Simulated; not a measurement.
# SmO5C3H3, PBE: a self-consistent calculation at fixed positions

Program: an electronic-structure code (development build), plane waves with its own PAW datasets. The cell is a crystal's, with a point defect. It was generated, and needn't be a real material.

## Input

Lengths are in Å, energies in eV and positions fractional. Keys for the starting density, mixing and convergence are left out.

```yaml
crystal:
  lattice:
    - [5.335713, 3.086764, 1.375056]
    - [-5.32769, 3.087534, 1.341752]
    - [0.004679, -6.166384, 1.34041]
  atoms:
    - { symbol: Sm, position: [0.844338, 0.839846, 0.842948] }
    - { symbol: O, position: [0.962675, 0.563745, 0.963188] }
    - { symbol: O, position: [0.9593, 0.96085, 0.559511] }
    - { symbol: O, position: [0.569464, 0.968146, 0.970065] }
    - { symbol: O, position: [0.253084, 0.514272, 0.255519] }
    - { symbol: O, position: [0.514719, 0.253524, 0.254388] }
    - { symbol: C, position: [0.232159, 0.691845, 0.233131] }
    - { symbol: C, position: [0.229347, 0.227606, 0.68887] }
    - { symbol: C, position: [0.696528, 0.231746, 0.231768] }
    - { symbol: H, position: [0.478474, 0.997158, 0.478536] }
    - { symbol: H, position: [0.466429, 0.46366, 0.981843] }
    - { symbol: H, position: [0.984625, 0.465967, 0.469184] }
kpoints:
  mp_grid: { grid: [5, 5, 5], shift: [0.0, 0.5, 0.0] }
magnetization:
  spin_polarized: false
scf:
  occupations: { method: fermi_dirac }
  lower_state_search: "off"
hamiltonian:
  pseudopotentials: { kind: paw }
  xc: pbe
basis:
  ecutwfc: 420
```

## Result

- Free energy: -11877.9899 eV per cell, -989.8325 eV per atom (its zero depends on the PAW datasets)
- Energy extrapolated to zero smearing: -11877.5973 eV per cell
- Valence electrons: 61
- k-points at the start of the run: 63
- Spin: not polarised

Electrons near each atom are the smooth valence density's integral over a sphere (radii in Å: Sm 1.40, O 0.95, C 1.06, H 0.66). The spheres may overlap, only waves up to 11 Å⁻¹ are summed, and the values aren't ionic charges.

| Atom | Electrons |
|---|---|
| Sm 1 | 13.54 |
| O 2 | 5.96 |
| O 3 | 5.90 |
| O 4 | 6.03 |
| O 5 | 6.00 |
| O 6 | 5.96 |
| C 7 | 5.63 |
| C 8 | 4.59 |
| C 9 | 5.77 |
| H 10 | 0.83 |
| H 11 | 0.87 |
| H 12 | 0.90 |

Long-wave Fourier components of the smooth valence density, as its integral over the cell times exp(-iG·r), in electrons:

| h k l | d, Å | Re | Im |
|---|---|---|---|
| 0 1 -1 | 5.340 | 10.5 | -5.01 |
| 1 0 -1 | 5.339 | 10.4 | -5.30 |
| 1 -1 0 | 5.332 | 4.66 | -0.27 |
| 1 0 0 | 3.725 | 4.86 | 5.54 |
| 0 0 1 | 3.710 | 9.20 | -0.26 |
| 0 1 0 | 3.710 | 4.55 | 5.13 |
| 1 1 -2 | 3.084 | -0.67 | -1.39 |
| 1 -2 1 | 3.080 | -5.13 | 2.46 |
| 2 -1 -1 | 3.080 | -4.98 | -3.17 |
| 1 1 -1 | 3.056 | -14.3 | 15.0 |
| 1 -1 1 | 3.054 | -5.28 | 14.4 |
| 1 -1 -1 | 3.037 | -6.04 | -14.7 |
| 0 2 -2 | 2.670 | 21.2 | 0.68 |
| 2 0 -2 | 2.670 | 21.2 | 0.21 |

This state isn't known to be the ground state.
